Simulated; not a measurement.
# Re2Hf4, PBE0: a self-consistent calculation at fixed positions

Program: an electronic-structure code (development build), plane waves with its own PAW datasets. The cell is a known structure type with other elements put in, then strained and with its atoms displaced. It was generated, and needn't be a real material.

## Input

Lengths are in Å, energies in eV and positions fractional. Keys for the starting density, mixing and convergence are left out.

```yaml
crystal:
  lattice:
    - [-0.003631, -0.00623, 5.123598]
    - [3.222499, -3.223789, 2.563441]
    - [3.226919, 3.224577, -2.56803]
  atoms:
    - { symbol: Re, position: [0.259699, 0.993957, 0.022529] }
    - { symbol: Re, position: [0.745054, 0.021971, 0.996855] }
    - { symbol: Hf, position: [0.696862, 0.48044, 0.856551] }
    - { symbol: Hf, position: [0.114054, 0.218836, 0.451886] }
    - { symbol: Hf, position: [0.316786, 0.504716, 0.203803] }
    - { symbol: Hf, position: [0.82816, 0.808242, 0.493149] }
kpoints:
  mp_grid: { grid: [3, 2, 2], shift: [0, 0, 0] }
magnetization:
  spin_polarized: false
scf:
  occupations: { method: fermi_dirac }
hamiltonian:
  pseudopotentials: { kind: paw }
  xc: pbe0
basis:
  ecutwfc: 420
```

## Result

The hybrid ran on the mesh above. Its free energy and density were then corrected to a 5×4×4 mesh, by adding the change that a PBE run showed between the two meshes.

- Free energy: -84608.2348 eV per cell, -14101.3725 eV per atom (its zero depends on the PAW datasets)
- Valence electrons: 134
- k-points at the start of the run: 8
- Spin: not polarised

Electrons near each atom are the smooth valence density's integral over a sphere (radii in Å: Re 1.40, Hf 1.40). The spheres may overlap, only waves up to 11 Å⁻¹ are summed, and the values aren't ionic charges.

| Atom | Electrons |
|---|---|
| Re 1 | 14.31 |
| Re 2 | 14.29 |
| Hf 3 | 24.38 |
| Hf 4 | 24.40 |
| Hf 5 | 24.28 |
| Hf 6 | 24.27 |

Long-wave Fourier components of the smooth valence density, as its integral over the cell times exp(-iG·r), in electrons:

| h k l | d, Å | Re | Im |
|---|---|---|---|
| 0 0 1 | 4.558 | 0.41 | -12.5 |
| 0 1 0 | 4.557 | -8.14 | -4.19 |
| 1 1 -1 | 4.015 | 6.47 | -6.85 |
| 1 0 -1 | 4.014 | 6.12 | 3.83 |
| 1 1 0 | 4.009 | -4.81 | -2.30 |
| 1 0 0 | 4.005 | 9.06 | 5.26 |
| 0 1 1 | 3.225 | -10.9 | -1.24 |
| 0 1 -1 | 3.221 | -6.38 | -2.93 |
| 2 1 -1 | 2.562 | 46.6 | 8.00 |
| 1 0 -2 | 2.516 | 41.6 | 7.89 |
| 1 1 -2 | 2.515 | -47.9 | -5.29 |
| 1 2 -1 | 2.513 | 45.4 | -0.67 |
| 1 -1 -1 | 2.513 | -51.5 | -4.98 |
| 1 2 0 | 2.513 | -42.4 | -1.32 |

This state isn't known to be the ground state.
